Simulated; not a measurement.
# YbS, r2SCAN: a self-consistent calculation at fixed positions

Program: an electronic-structure code (development build), plane waves with its own PAW datasets. The cell is a known structure type with other elements put in, then strained and with its atoms displaced. It was generated, and needn't be a real material.

## Input

Lengths are in Å, energies in eV and positions fractional. Keys for the starting density, mixing and convergence are left out.

```yaml
crystal:
  lattice:
    - [0.063616, 2.781339, 2.688843]
    - [2.899269, 0.018975, 2.733484]
    - [2.910646, 2.837357, 0.007598]
  atoms:
    - { symbol: Yb, position: [0.51617, 0.477277, 0.513637] }
    - { symbol: S, position: [0.996195, 0.031401, 0.944166] }
kpoints:
  mp_grid: { grid: [6, 6, 6], shift: [0.0, 0.0, 0.0] }
magnetization:
  spin_polarized: false
scf:
  occupations: { method: fermi_dirac }
  lower_state_search: standard
hamiltonian:
  pseudopotentials: { kind: paw }
  xc: r2scan
basis:
  ecutwfc: 500
```

## Result

- Free energy: -14716.3635 eV per cell, -7358.1818 eV per atom (its zero depends on the PAW datasets)
- Energy extrapolated to zero smearing: -14716.3409 eV per cell
- Valence electrons: 30
- k-points at the start of the run: 112
- Spin: not polarised

Electrons near each atom are the smooth valence density's integral over a sphere (radii in Å: Yb 1.40, S 1.32). The spheres may overlap, only waves up to 11 Å⁻¹ are summed, and the values aren't ionic charges.

| Atom | Electrons |
|---|---|
| Yb 1 | 22.15 |
| S 2 | 5.52 |

Long-wave Fourier components of the smooth valence density, as its integral over the cell times exp(-iG·r), in electrons:

| h k l | d, Å | Re | Im |
|---|---|---|---|
| 1 1 1 | 3.255 | -14.2 | 1.33 |
| 0 0 1 | 3.244 | -14.3 | 2.56 |
| 0 1 0 | 3.230 | -14.0 | -3.07 |
| 1 0 0 | 3.160 | -14.0 | 1.80 |
| 0 1 1 | 2.872 | 18.5 | 1.30 |
| 1 0 1 | 2.799 | 17.7 | -2.06 |
| 1 1 0 | 2.707 | 17.6 | 0.25 |
| 1 1 2 | 2.032 | 12.8 | -1.14 |
| 1 2 1 | 1.989 | 12.6 | 1.14 |
| 1 -1 0 | 1.978 | 12.2 | -2.68 |
| 0 1 -1 | 1.959 | 12.0 | 2.27 |
| 1 0 -1 | 1.951 | 12.3 | -0.41 |
| 2 1 1 | 1.933 | 12.0 | -1.54 |
| 1 2 2 | 1.738 | -9.85 | -0.03 |

This state isn't known to be the ground state.
